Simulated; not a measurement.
# Te4Re4I4, a composed functional: a self-consistent calculation at fixed positions

Program: an electronic-structure code (development build), plane waves with its own PAW datasets. The cell is a known structure type with other elements put in, at an estimated volume. It was generated, and needn't be a real material.

## Input

Lengths are in Å, energies in eV and positions fractional. Keys for the starting density, mixing and convergence are left out.

```yaml
crystal:
  lattice:
    - [7.13498448, 0.0, 0.0]
    - [0.0, 7.43860963, 0.0]
    - [-1.982283, 0.0, 6.79516289]
  atoms:
    - { symbol: Te, position: [0.672, 0.1301, 0.991] }
    - { symbol: Te, position: [0.328, 0.6301, 0.509] }
    - { symbol: Te, position: [0.328, 0.8699, 0.009] }
    - { symbol: Te, position: [0.672, 0.3699, 0.491] }
    - { symbol: Re, position: [0.4654, 0.1395, 0.237] }
    - { symbol: Re, position: [0.5346, 0.6395, 0.263] }
    - { symbol: Re, position: [0.5346, 0.8605, 0.763] }
    - { symbol: Re, position: [0.4654, 0.3605, 0.737] }
    - { symbol: I, position: [0.1758, 0.0857, 0.3892] }
    - { symbol: I, position: [0.8242, 0.5857, 0.1108] }
    - { symbol: I, position: [0.8242, 0.9143, 0.6108] }
    - { symbol: I, position: [0.1758, 0.4143, 0.8892] }
kpoints:
  mp_grid: { grid: [3, 3, 3], shift: [0.0, 0.0, 0.0] }
magnetization:
  spin_polarized: false
scf:
  occupations: { method: fermi_dirac, width: 0.1207 }
  lower_state_search: "off"
hamiltonian:
  pseudopotentials: { kind: paw }
  xc: { exchange: rpbe, correlation: pbe }
basis:
  ecutwfc: 420
```

## Result

- Free energy: -101555.9451 eV per cell, -8462.9954 eV per atom (its zero depends on the PAW datasets)
- Energy extrapolated to zero smearing: -101555.4975 eV per cell
- Valence electrons: 192
- k-points at the start of the run: 10
- Spin: not polarised

Electrons near each atom are the smooth valence density's integral over a sphere (radii in Å: Te 1.40, Re 1.40, I 1.40). The spheres may overlap, only waves up to 11 Å⁻¹ are summed, and the values aren't ionic charges.

| Atom | Electrons |
|---|---|
| Te 1 | 14.32 |
| Te 2 | 14.32 |
| Te 3 | 14.32 |
| Te 4 | 14.32 |
| Re 5 | 13.59 |
| Re 6 | 13.59 |
| Re 7 | 13.59 |
| Re 8 | 13.59 |
| I 9 | 15.09 |
| I 10 | 15.09 |
| I 11 | 15.09 |
| I 12 | 15.09 |

Long-wave Fourier components of the smooth valence density, as its integral over the cell times exp(-iG·r), in electrons:

| h k l | d, Å | Re | Im |
|---|---|---|---|
| 1 0 0 | 6.849 | -51.0 | 0.00 |
| 0 1 1 | 5.017 | 1.41 | 0.00 |
| 0 1 -1 | 5.017 | 1.41 | 0.00 |
| 0 2 0 | 3.719 | 12.4 | 0.00 |
| 1 1 1 | 3.699 | -60.3 | 0.00 |
| 1 -1 1 | 3.699 | -60.3 | 0.00 |
| 1 0 -2 | 3.453 | -14.0 | 0.00 |
| 2 0 0 | 3.425 | -15.9 | 0.00 |
| 0 0 2 | 3.398 | 12.5 | 0.00 |
| 1 2 0 | 3.268 | 16.6 | 0.00 |
| 1 -2 0 | 3.268 | 16.6 | 0.00 |
| 0 2 1 | 3.263 | -57.1 | 0.00 |
| 0 2 -1 | 3.263 | 57.1 | 0.00 |
| 2 1 -1 | 3.148 | 11.5 | 0.00 |

This state isn't known to be the ground state.
